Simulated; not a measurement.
# O6Hg6P, r2SCAN: a self-consistent calculation at fixed positions

Program: an electronic-structure code (development build), plane waves with its own PAW datasets. The cell is a known structure type with other elements put in, at an estimated volume. It was generated, and needn't be a real material.

## Input

Lengths are in Å, energies in eV and positions fractional. Keys for the starting density, mixing and convergence are left out.

```yaml
crystal:
  lattice:
    - [4.535954, 2.618837, 2.659145]
    - [-4.535954, 2.618837, 2.659145]
    - [0.0, -5.237673, 2.659145]
  atoms:
    - { symbol: O, position: [0.9366, 0.2212, 0.3198] }
    - { symbol: O, position: [0.3198, 0.9366, 0.2212] }
    - { symbol: O, position: [0.2212, 0.3198, 0.9366] }
    - { symbol: O, position: [0.0634, 0.7788, 0.6802] }
    - { symbol: O, position: [0.6802, 0.0634, 0.7788] }
    - { symbol: O, position: [0.7788, 0.6802, 0.0634] }
    - { symbol: Hg, position: [0.5912, 0.2941, 0.0876] }
    - { symbol: Hg, position: [0.0876, 0.5912, 0.2941] }
    - { symbol: Hg, position: [0.2941, 0.0876, 0.5912] }
    - { symbol: Hg, position: [0.4088, 0.7059, 0.9124] }
    - { symbol: Hg, position: [0.9124, 0.4088, 0.7059] }
    - { symbol: Hg, position: [0.7059, 0.9124, 0.4088] }
    - { symbol: P, position: [0.0, 0.0, 0.0] }
kpoints:
  mp_grid: { grid: [3, 3, 3], shift: [0.5, 0.5, 0.5] }
magnetization:
  spin_polarized: false
scf:
  occupations: { method: fermi_dirac }
  lower_state_search: "off"
hamiltonian:
  pseudopotentials: { kind: paw }
  xc: r2scan
basis:
  ecutwfc: 500
```

## Result

- Free energy: -87120.8346 eV per cell, -6701.6027 eV per atom (its zero depends on the PAW datasets)
- Energy extrapolated to zero smearing: -87120.7849 eV per cell
- Valence electrons: 161
- k-points at the start of the run: 6
- Spin: not polarised

Electrons near each atom are the smooth valence density's integral over a sphere (radii in Å: O 0.95, Hg 1.40, P 1.39). The spheres may overlap, only waves up to 11 Å⁻¹ are summed, and the values aren't ionic charges.

| Atom | Electrons |
|---|---|
| O 1 | 5.60 |
| O 2 | 5.60 |
| O 3 | 5.60 |
| O 4 | 5.60 |
| O 5 | 5.60 |
| O 6 | 5.60 |
| Hg 7 | 18.60 |
| Hg 8 | 18.60 |
| Hg 9 | 18.60 |
| Hg 10 | 18.60 |
| Hg 11 | 18.60 |
| Hg 12 | 18.60 |
| P 13 | 4.07 |

Long-wave Fourier components of the smooth valence density, as its integral over the cell times exp(-iG·r), in electrons:

| h k l | d, Å | Re | Im |
|---|---|---|---|
| 0 1 0 | 5.598 | 2.03 | 0.00 |
| 1 0 0 | 5.598 | 2.03 | 0.00 |
| 0 0 1 | 5.598 | 2.03 | 0.00 |
| 0 1 -1 | 4.536 | -31.2 | 0.00 |
| 1 0 -1 | 4.536 | -31.2 | 0.00 |
| 1 -1 0 | 4.536 | -31.2 | 0.00 |
| 0 1 1 | 3.557 | -14.2 | 0.00 |
| 1 0 1 | 3.557 | -14.2 | 0.00 |
| 1 1 0 | 3.557 | -14.2 | 0.00 |
| 1 1 -1 | 3.524 | 3.33 | 0.00 |
| 1 -1 1 | 3.524 | 3.33 | 0.00 |
| 1 -1 -1 | 3.524 | 3.33 | 0.00 |
| 0 2 0 | 2.799 | -5.82 | 0.00 |
| 2 0 0 | 2.799 | -5.82 | 0.00 |

This state isn't known to be the ground state.
